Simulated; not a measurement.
# Te4Sn4, r2SCAN: a self-consistent calculation at fixed positions

Program: an electronic-structure code (development build), plane waves with its own PAW datasets. The cell is strained, with displaced atoms. It was generated, and needn't be a real material.

## Input

Lengths are in Å, energies in eV and positions fractional. Keys for the starting density, mixing and convergence are left out.

```yaml
crystal:
  lattice:
    - [-3.112595, 3.098513, 6.214013]
    - [3.112884, -3.119932, 6.224867]
    - [3.111493, 3.107976, -0.005282]
  atoms:
    - { symbol: Te, position: [0.265702, 0.242359, 0.99851] }
    - { symbol: Te, position: [0.257469, 0.73812, 0.540906] }
    - { symbol: Te, position: [0.744305, 0.256258, 0.456522] }
    - { symbol: Te, position: [0.751788, 0.739177, 0.009847] }
    - { symbol: Sn, position: [0.002829, 0.989771, 0.014372] }
    - { symbol: Sn, position: [0.982882, 0.506672, 0.503023] }
    - { symbol: Sn, position: [0.512906, 0.993576, 0.481559] }
    - { symbol: Sn, position: [0.496082, 0.515895, 0.010736] }
kpoints:
  mp_grid: { grid: [3, 3, 4], shift: [0.0, 0.5, 0.5] }
magnetization:
  spin_polarized: false
scf:
  occupations: { method: methfessel_paxton, width: 0.0175 }
  lower_state_search: "off"
hamiltonian:
  pseudopotentials: { kind: paw }
  xc: r2scan
basis:
  ecutwfc: 500
```

## Result

- Free energy: -52135.3606 eV per cell, -6516.9201 eV per atom (its zero depends on the PAW datasets)
- Energy extrapolated to zero smearing: -52135.3606 eV per cell
- Valence electrons: 120
- k-points at the start of the run: 18
- Spin: not polarised

Electrons near each atom are the smooth valence density's integral over a sphere (radii in Å: Te 1.40, Sn 1.40). The spheres may overlap, only waves up to 11 Å⁻¹ are summed, and the values aren't ionic charges.

| Atom | Electrons |
|---|---|
| Te 1 | 14.11 |
| Te 2 | 14.16 |
| Te 3 | 14.15 |
| Te 4 | 14.19 |
| Sn 5 | 12.07 |
| Sn 6 | 12.10 |
| Sn 7 | 12.10 |
| Sn 8 | 12.15 |

Long-wave Fourier components of the smooth valence density, as its integral over the cell times exp(-iG·r), in electrons:

| h k l | d, Å | Re | Im |
|---|---|---|---|
| 0 1 0 | 7.192 | -1.88 | 2.94 |
| 1 0 0 | 7.175 | -2.47 | 1.85 |
| 1 1 0 | 6.219 | 0.02 | -0.39 |
| 1 -1 0 | 4.400 | 0.03 | -2.02 |
| 0 0 1 | 4.398 | 0.83 | -3.46 |
| 1 2 0 | 3.754 | -0.12 | 2.96 |
| 1 0 -1 | 3.753 | -6.80 | -3.11 |
| 0 1 -1 | 3.753 | 5.94 | 2.23 |
| 0 1 1 | 3.751 | -3.81 | -0.81 |
| 2 1 0 | 3.747 | 1.66 | -2.14 |
| 1 0 1 | 3.746 | 6.50 | -1.09 |
| 0 2 0 | 3.596 | -6.10 | -3.92 |
| 1 1 -1 | 3.595 | -5.39 | -0.18 |
| 2 0 0 | 3.588 | -6.14 | 3.19 |

This state isn't known to be the ground state.
